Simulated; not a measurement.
# Ni4Si2O8, PBE: a self-consistent calculation at fixed positions

Program: an electronic-structure code (development build), plane waves with its own PAW datasets. The cell is strained, with displaced atoms. It was generated, and needn't be a real material.

## Input

Lengths are in Å, energies in eV and positions fractional. Keys for the starting density, mixing and convergence are left out.

```yaml
crystal:
  lattice:
    - [-0.070283, 4.102251, 4.100247]
    - [4.127595, -0.020368, 4.050331]
    - [4.215579, 4.14032, -0.108351]
  atoms:
    - { symbol: Ni, position: [0.492091, 0.494006, 0.498837] }
    - { symbol: Ni, position: [0.001444, 0.506016, 0.483865] }
    - { symbol: Ni, position: [0.497424, 0.506265, 0.996202] }
    - { symbol: Ni, position: [0.507222, 0.997828, 0.497159] }
    - { symbol: Si, position: [0.12676, 0.11889, 0.123578] }
    - { symbol: Si, position: [0.896331, 0.869596, 0.870995] }
    - { symbol: O, position: [0.257072, 0.250621, 0.233421] }
    - { symbol: O, position: [0.246517, 0.771565, 0.752588] }
    - { symbol: O, position: [0.23656, 0.245619, 0.780856] }
    - { symbol: O, position: [0.756014, 0.234351, 0.762816] }
    - { symbol: O, position: [0.760478, 0.250223, 0.25801] }
    - { symbol: O, position: [0.749999, 0.766133, 0.763419] }
    - { symbol: O, position: [0.242381, 0.774655, 0.234008] }
    - { symbol: O, position: [0.786266, 0.740082, 0.220117] }
kpoints:
  mp_grid: { grid: [4, 4, 4], shift: [0.0, 0.0, 0.5] }
magnetization:
  spin_polarized: false
scf:
  occupations: { method: fermi_dirac }
  lower_state_search: "off"
hamiltonian:
  pseudopotentials: { kind: paw }
  xc: pbe
basis:
  ecutwfc: 420
```

## Result

- Free energy: -29167.4502 eV per cell, -2083.3893 eV per atom (its zero depends on the PAW datasets)
- Energy extrapolated to zero smearing: -29167.1038 eV per cell
- Valence electrons: 128
- k-points at the start of the run: 32
- Spin: not polarised

Electrons near each atom are the smooth valence density's integral over a sphere (radii in Å: Ni 1.38, Si 1.40, O 0.95). The spheres may overlap, only waves up to 11 Å⁻¹ are summed, and the values aren't ionic charges.

| Atom | Electrons |
|---|---|
| Ni 1 | 17.42 |
| Ni 2 | 17.50 |
| Ni 3 | 17.56 |
| Ni 4 | 17.49 |
| Si 5 | 5.91 |
| Si 6 | 5.91 |
| O 7 | 5.70 |
| O 8 | 5.75 |
| O 9 | 5.73 |
| O 10 | 5.69 |
| O 11 | 5.69 |
| O 12 | 5.72 |
| O 13 | 5.78 |
| O 14 | 5.72 |

Long-wave Fourier components of the smooth valence density, as its integral over the cell times exp(-iG·r), in electrons:

| h k l | d, Å | Re | Im |
|---|---|---|---|
| 0 0 1 | 4.888 | -24.6 | -1.52 |
| 1 0 0 | 4.828 | -25.9 | -0.80 |
| 0 1 0 | 4.753 | -26.0 | 0.81 |
| 1 1 1 | 4.721 | 26.9 | -0.71 |
| 0 1 1 | 4.204 | -0.04 | 3.15 |
| 1 0 1 | 4.131 | 0.30 | -2.94 |
| 1 1 0 | 4.127 | 0.17 | 2.04 |
| 1 0 -1 | 3.003 | 2.28 | 1.28 |
| 1 1 2 | 2.952 | -1.88 | 0.18 |
| 1 -1 0 | 2.941 | 1.63 | -0.34 |
| 0 1 -1 | 2.940 | 1.79 | -1.46 |
| 2 1 1 | 2.899 | -1.77 | 2.14 |
| 1 2 1 | 2.891 | -1.68 | 2.14 |
| 0 1 2 | 2.560 | -24.1 | -2.05 |

This state isn't known to be the ground state.
